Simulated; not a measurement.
# Mn2Gd2Sn6O2F4, r2SCAN: a self-consistent calculation at fixed positions

Program: an electronic-structure code (development build), plane waves with its own PAW datasets. The cell is a stack of two films. It was generated, and needn't be a real material.

## Input

Lengths are in Å, energies in eV and positions fractional. Keys for the starting density, mixing and convergence are left out.

```yaml
crystal:
  lattice:
    - [4.671674, -0.138833, -0.112638]
    - [0.506517, -6.723876, -0.168314]
    - [-0.246897, 0.247575, 10.52054]
  atoms:
    - { symbol: Mn, position: [0.300295, 0.336109, 0.34451] }
    - { symbol: Mn, position: [0.798233, 0.344792, 0.115827] }
    - { symbol: Gd, position: [0.802444, 0.010955, 0.343884] }
    - { symbol: Gd, position: [0.301909, 0.672971, 0.113267] }
    - { symbol: Sn, position: [0.792967, 0.556989, 0.34137] }
    - { symbol: Sn, position: [0.299051, 0.132105, 0.117423] }
    - { symbol: O, position: [0.464966, 0.641433, 0.67334] }
    - { symbol: O, position: [0.085696, 0.887131, 0.790426] }
    - { symbol: F, position: [0.616248, 0.803575, 0.918219] }
    - { symbol: F, position: [0.973747, 0.406867, 0.731247] }
    - { symbol: F, position: [0.936835, 0.719818, 0.538438] }
    - { symbol: F, position: [0.570562, 0.115462, 0.727011] }
    - { symbol: Sn, position: [0.252955, 0.936683, 0.619027] }
    - { symbol: Sn, position: [0.295434, 0.589506, 0.839796] }
    - { symbol: Sn, position: [0.713425, 0.438364, 0.582188] }
    - { symbol: Sn, position: [0.812607, 0.078505, 0.878092] }
kpoints:
  mp_grid: { grid: [4, 3, 2], shift: [0.5, 0.5, 0.5] }
magnetization:
  spin_polarized: false
scf:
  occupations: { method: fermi_dirac }
  lower_state_search: standard
hamiltonian:
  pseudopotentials: { kind: paw }
  xc: r2scan
basis:
  ecutwfc: 500
```

## Result

- Free energy: -67088.3706 eV per cell, -4193.0232 eV per atom (its zero depends on the PAW datasets)
- Energy extrapolated to zero smearing: -67088.1043 eV per cell
- Valence electrons: 190
- k-points at the start of the run: 12
- Spin: not polarised

Electrons near each atom are the smooth valence density's integral over a sphere (radii in Å: Mn 1.40, Gd 1.40, Sn 1.40, O 0.95, F 0.96). The spheres may overlap, only waves up to 11 Å⁻¹ are summed, and the values aren't ionic charges.

| Atom | Electrons |
|---|---|
| Mn 1 | 14.20 |
| Mn 2 | 14.23 |
| Gd 3 | 15.79 |
| Gd 4 | 15.83 |
| Sn 5 | 12.43 |
| Sn 6 | 12.37 |
| O 7 | 5.81 |
| O 8 | 5.80 |
| F 9 | 6.73 |
| F 10 | 6.79 |
| F 11 | 6.74 |
| F 12 | 6.81 |
| Sn 13 | 12.19 |
| Sn 14 | 12.29 |
| Sn 15 | 12.52 |
| Sn 16 | 12.50 |

Long-wave Fourier components of the smooth valence density, as its integral over the cell times exp(-iG·r), in electrons:

| h k l | d, Å | Re | Im |
|---|---|---|---|
| 0 0 1 | 10.503 | 0.47 | -1.78 |
| 0 1 0 | 6.701 | -8.36 | -1.63 |
| 0 1 -1 | 5.769 | 23.8 | -9.67 |
| 0 1 1 | 5.536 | -12.0 | 7.75 |
| 0 0 2 | 5.252 | -19.3 | -4.86 |
| 1 0 0 | 4.645 | -1.14 | 5.94 |
| 1 0 -1 | 4.318 | -10.4 | -11.3 |
| 0 1 -2 | 4.228 | 0.02 | -1.35 |
| 1 0 1 | 4.182 | -3.90 | -14.4 |
| 0 1 2 | 4.045 | -1.63 | 18.5 |
| 1 1 0 | 4.016 | 20.3 | -2.13 |
| 1 1 -1 | 3.835 | 9.95 | -15.4 |
| 1 1 1 | 3.673 | 17.1 | 14.0 |
| 1 -1 0 | 3.646 | -12.0 | 2.72 |

This state isn't known to be the ground state.
